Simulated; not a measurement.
# Mg2Cl6, revPBE: a self-consistent calculation at fixed positions

Program: an electronic-structure code (development build), plane waves with its own PAW datasets. The cell is a known structure type with other elements put in, then strained and with its atoms displaced. It was generated, and needn't be a real material.

## Input

Lengths are in Å, energies in eV and positions fractional. Keys for the starting density, mixing and convergence are left out.

```yaml
crystal:
  lattice:
    - [3.229697, 5.700486, -0.049048]
    - [-3.160585, 5.660584, -0.053541]
    - [-0.018852, -3.842188, 6.049969]
  atoms:
    - { symbol: Mg, position: [0.200642, 0.21419, 0.589782] }
    - { symbol: Mg, position: [0.796376, 0.819294, 0.43419] }
    - { symbol: Cl, position: [0.405543, 0.103983, 0.262992] }
    - { symbol: Cl, position: [0.73696, 0.423658, 0.248392] }
    - { symbol: Cl, position: [0.042159, 0.774358, 0.226185] }
    - { symbol: Cl, position: [0.650851, 0.879772, 0.761691] }
    - { symbol: Cl, position: [0.227358, 0.54623, 0.727095] }
    - { symbol: Cl, position: [0.907884, 0.258239, 0.75718] }
kpoints:
  mp_grid: { grid: [4, 4, 3], shift: [0.5, 0.0, 0.0] }
magnetization:
  spin_polarized: false
scf:
  occupations: { method: fermi_dirac }
  lower_state_search: "off"
hamiltonian:
  pseudopotentials: { kind: paw }
  xc: revpbe
basis:
  ecutwfc: 420
```

## Result

- Free energy: -10352.3042 eV per cell, -1294.0380 eV per atom (its zero depends on the PAW datasets)
- Energy extrapolated to zero smearing: -10352.1001 eV per cell
- Valence electrons: 62
- k-points at the start of the run: 24
- Spin: not polarised

Electrons near each atom are the smooth valence density's integral over a sphere (radii in Å: Mg 1.40, Cl 1.28). The spheres may overlap, only waves up to 11 Å⁻¹ are summed, and the values aren't ionic charges.

| Atom | Electrons |
|---|---|
| Mg 1 | 9.28 |
| Mg 2 | 8.88 |
| Cl 3 | 6.12 |
| Cl 4 | 6.10 |
| Cl 5 | 6.08 |
| Cl 6 | 6.07 |
| Cl 7 | 6.32 |
| Cl 8 | 6.09 |

Long-wave Fourier components of the smooth valence density, as its integral over the cell times exp(-iG·r), in electrons:

| h k l | d, Å | Re | Im |
|---|---|---|---|
| 0 0 1 | 6.015 | -15.0 | 1.16 |
| 1 1 -1 | 5.446 | 8.98 | 1.07 |
| 1 0 0 | 5.336 | 7.51 | 3.12 |
| 0 1 0 | 5.281 | 4.06 | -1.21 |
| 1 0 -1 | 4.774 | -9.65 | -1.62 |
| 1 1 0 | 4.768 | -15.3 | 3.69 |
| 0 1 -1 | 4.743 | -10.9 | 3.03 |
| 1 1 -2 | 3.564 | -0.14 | 0.27 |
| 1 0 1 | 3.500 | 2.90 | 2.30 |
| 0 1 1 | 3.481 | 2.85 | -1.22 |
| 2 1 -1 | 3.275 | 1.59 | -0.28 |
| 1 2 -1 | 3.240 | -0.08 | -2.65 |
| 1 -1 0 | 3.195 | 7.86 | 1.22 |
| 1 0 -2 | 3.044 | 13.4 | 1.78 |

This state isn't known to be the ground state.
